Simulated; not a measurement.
# CoSc3C4, PBE: a self-consistent calculation at fixed positions

Program: an electronic-structure code (development build), plane waves with its own PAW datasets. The cell matches entry 2300492 of the Crystallography Open Database, at 1.028 times its volume per atom.

## Input

Lengths are in Å, energies in eV and positions fractional. Keys for the starting density, mixing and convergence are left out.

```yaml
crystal:
  lattice:
    - [0.0, 4.417341, 0.0]
    - [3.429318, 0.0, 0.0]
    - [1.714659, 2.208671, -6.056814]
  atoms:
    - { symbol: Co, position: [0.0, 0.5, 0.0] }
    - { symbol: Sc, position: [0.5, 0.0, 0.0] }
    - { symbol: Sc, position: [0.81198, 0.81198, 0.37604] }
    - { symbol: Sc, position: [0.18802, 0.18802, 0.62396] }
    - { symbol: C, position: [0.45857, 0.6248, 0.7504] }
    - { symbol: C, position: [0.79103, 0.6248, 0.7504] }
    - { symbol: C, position: [0.54143, 0.3752, 0.2496] }
    - { symbol: C, position: [0.20897, 0.3752, 0.2496] }
kpoints:
  mp_grid: { grid: [4, 6, 3], shift: [0.0, 0.5, 0.5] }
magnetization:
  spin_polarized: false
scf:
  occupations: { method: fermi_dirac }
  lower_state_search: "off"
hamiltonian:
  pseudopotentials: { kind: paw }
  xc: pbe
basis:
  ecutwfc: 420
```

## Result

- Free energy: -12541.0209 eV per cell, -1567.6276 eV per atom (its zero depends on the PAW datasets)
- Energy extrapolated to zero smearing: -12540.9681 eV per cell
- Valence electrons: 66
- k-points at the start of the run: 36
- Spin: not polarised

Electrons near each atom are the smooth valence density's integral over a sphere (radii in Å: Co 1.39, Sc 1.40, C 1.06). The spheres may overlap, only waves up to 11 Å⁻¹ are summed, and the values aren't ionic charges.

| Atom | Electrons |
|---|---|
| Co 1 | 17.09 |
| Sc 2 | 9.91 |
| Sc 3 | 9.81 |
| Sc 4 | 9.81 |
| C 5 | 4.06 |
| C 6 | 4.06 |
| C 7 | 4.06 |
| C 8 | 4.06 |

Long-wave Fourier components of the smooth valence density, as its integral over the cell times exp(-iG·r), in electrons:

| h k l | d, Å | Re | Im |
|---|---|---|---|
| 0 0 1 | 6.057 | 11.8 | 0.00 |
| 1 0 0 | 4.150 | 8.25 | 0.00 |
| 1 0 1 | 4.150 | 8.25 | 0.00 |
| 0 1 0 | 3.300 | -8.43 | 0.00 |
| 0 1 1 | 3.300 | -8.43 | 0.00 |
| 0 0 2 | 3.028 | 9.76 | 0.00 |
| 1 0 2 | 2.980 | -2.12 | 0.00 |
| 1 0 -1 | 2.980 | -2.12 | 0.00 |
| 1 1 1 | 2.709 | -1.85 | 0.00 |
| 1 -1 0 | 2.709 | -1.85 | 0.00 |
| 0 1 2 | 2.614 | -10.5 | 0.00 |
| 0 1 -1 | 2.614 | -10.5 | 0.00 |
| 1 1 0 | 2.473 | -24.0 | 0.00 |
| 1 1 2 | 2.473 | -24.0 | 0.00 |

This state isn't known to be the ground state.
